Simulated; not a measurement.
# ReO6YSr2, r2SCAN: a self-consistent calculation at fixed positions

Program: an electronic-structure code (development build), plane waves with its own PAW datasets. The cell is strained, with displaced atoms. It was generated, and needn't be a real material.

## Input

Lengths are in Å, energies in eV and positions fractional. Keys for the starting density, mixing and convergence are left out.

```yaml
crystal:
  lattice:
    - [0.025487, 4.153522, 4.156396]
    - [4.092887, 0.040153, 4.14173]
    - [4.02296, 4.06893, 0.110079]
  atoms:
    - { symbol: Re, position: [0.029046, 0.002368, 0.976794] }
    - { symbol: O, position: [0.724621, 0.256046, 0.258504] }
    - { symbol: O, position: [0.258331, 0.741371, 0.235202] }
    - { symbol: O, position: [0.237252, 0.747001, 0.73447] }
    - { symbol: O, position: [0.761303, 0.28988, 0.707167] }
    - { symbol: O, position: [0.23362, 0.22546, 0.785346] }
    - { symbol: O, position: [0.74932, 0.735473, 0.273105] }
    - { symbol: "Y", position: [0.498414, 0.509839, 0.483297] }
    - { symbol: Sr, position: [0.240939, 0.241991, 0.298355] }
    - { symbol: Sr, position: [0.759816, 0.710928, 0.763551] }
kpoints:
  mp_grid: { grid: [4, 4, 4], shift: [0.0, 0.5, 0.5] }
magnetization:
  spin_polarized: false
scf:
  occupations: { method: fermi_dirac }
  lower_state_search: "off"
hamiltonian:
  pseudopotentials: { kind: paw }
  xc: r2scan
basis:
  ecutwfc: 500
```

## Result

- Free energy: -25270.9849 eV per cell, -2527.0985 eV per atom (its zero depends on the PAW datasets)
- Energy extrapolated to zero smearing: -25270.9019 eV per cell
- Valence electrons: 82
- k-points at the start of the run: 32
- Spin: not polarised

Electrons near each atom are the smooth valence density's integral over a sphere (radii in Å: Re 1.40, O 0.95, Y 1.40, Sr 1.40). The spheres may overlap, only waves up to 11 Å⁻¹ are summed, and the values aren't ionic charges.

| Atom | Electrons |
|---|---|
| Re 1 | 14.12 |
| O 2 | 5.76 |
| O 3 | 5.80 |
| O 4 | 5.78 |
| O 5 | 5.74 |
| O 6 | 5.87 |
| O 7 | 5.75 |
| Y 8 | 10.25 |
| Sr 9 | 8.01 |
| Sr 10 | 7.99 |

Long-wave Fourier components of the smooth valence density, as its integral over the cell times exp(-iG·r), in electrons:

| h k l | d, Å | Re | Im |
|---|---|---|---|
| 1 1 1 | 4.774 | 6.06 | -1.02 |
| 1 0 0 | 4.734 | 4.24 | -1.93 |
| 0 1 0 | 4.713 | 0.43 | 0.37 |
| 0 0 1 | 4.606 | 0.42 | 0.69 |
| 1 1 0 | 4.092 | 15.6 | -6.57 |
| 1 0 1 | 4.090 | 15.6 | 1.80 |
| 0 1 1 | 4.044 | 15.6 | 2.33 |
| 2 1 1 | 2.938 | 12.7 | 0.23 |
| 1 2 1 | 2.911 | 12.7 | -2.52 |
| 1 -1 0 | 2.892 | 12.6 | -4.32 |
| 1 1 2 | 2.859 | 12.1 | -5.31 |
| 0 1 -1 | 2.849 | 12.8 | 0.29 |
| 1 0 -1 | 2.843 | 11.9 | -6.34 |
| 2 2 1 | 2.499 | 1.27 | -2.43 |

This state isn't known to be the ground state.
